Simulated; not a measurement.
# Te2Ni, a composed functional: a self-consistent calculation at fixed positions

Program: an electronic-structure code (development build), plane waves with its own PAW datasets. The cell matches entry 1539163 of the Crystallography Open Database, at 1.048 times its volume per atom.

## Input

Lengths are in Å, energies in eV and positions fractional. Keys for the starting density, mixing and convergence are left out.

```yaml
crystal:
  lattice:
    - [3.92960616, 0.0, 0.0]
    - [-1.96480308, 3.40313644, 0.0]
    - [0.0, 0.0, 5.39114745]
  atoms:
    - { symbol: Te, position: [0.3333, 0.6667, 0.25] }
    - { symbol: Te, position: [0.6667, 0.3333, 0.75] }
    - { symbol: Ni, position: [0.0, 0.0, 0.0], spin: 2.0 }
kpoints:
  mp_grid: { grid: [5, 5, 4], shift: [0, 0, 0] }
magnetization:
  spin_polarized: true
scf:
  occupations: { method: fermi_dirac }
hamiltonian:
  pseudopotentials: { kind: paw }
  xc: { exchange: pbe, correlation: pbe, exx: { coeff: 0.351 } }
basis:
  ecutwfc: 420
```

## Result

- Free energy: -19807.9401 eV per cell, -6602.6467 eV per atom (its zero depends on the PAW datasets)
- Energy extrapolated to zero smearing: -19807.9361 eV per cell
- Valence electrons: 50
- k-points at the start of the run: 33
- Spin: collinear
- Total spin moment of the cell: about 0.3 μB

Electrons near each atom are the smooth valence density's integral over a sphere (radii in Å: Te 1.40, Ni 1.38). The spheres may overlap, only waves up to 11 Å⁻¹ are summed, and the values aren't ionic charges. The spin moments are the program's own, from other spheres that don't overlap.

| Atom | Electrons | Spin moment, μB |
|---|---|---|
| Te 1 | 14.06 | -0.22 |
| Te 2 | 14.06 | -0.22 |
| Ni 3 | 17.60 | 1.13 |

Long-wave Fourier components of the smooth valence density, as its integral over the cell times exp(-iG·r), in electrons:

| h k l | d, Å | Re | Im |
|---|---|---|---|
| 0 0 1 | 5.391 | 16.3 | 0.00 |
| 1 -1 0 | 3.403 | 4.02 | 0.00 |
| 1 0 0 | 3.403 | 4.03 | 0.00 |
| 0 1 0 | 3.403 | 4.03 | 0.00 |
| 1 -1 1 | 2.878 | 28.9 | 0.00 |
| 1 -1 -1 | 2.878 | -2.31 | 0.00 |
| 1 0 1 | 2.878 | -2.32 | 0.00 |
| 1 0 -1 | 2.878 | 28.9 | 0.00 |
| 0 1 1 | 2.878 | 28.9 | 0.00 |
| 0 1 -1 | 2.878 | -2.32 | 0.00 |
| 0 0 2 | 2.696 | -4.15 | 0.00 |
| 1 -1 2 | 2.113 | 17.4 | 0.00 |
| 1 -1 -2 | 2.113 | 17.4 | 0.00 |
| 0 1 2 | 2.113 | 17.3 | 0.00 |

This state isn't known to be the ground state.
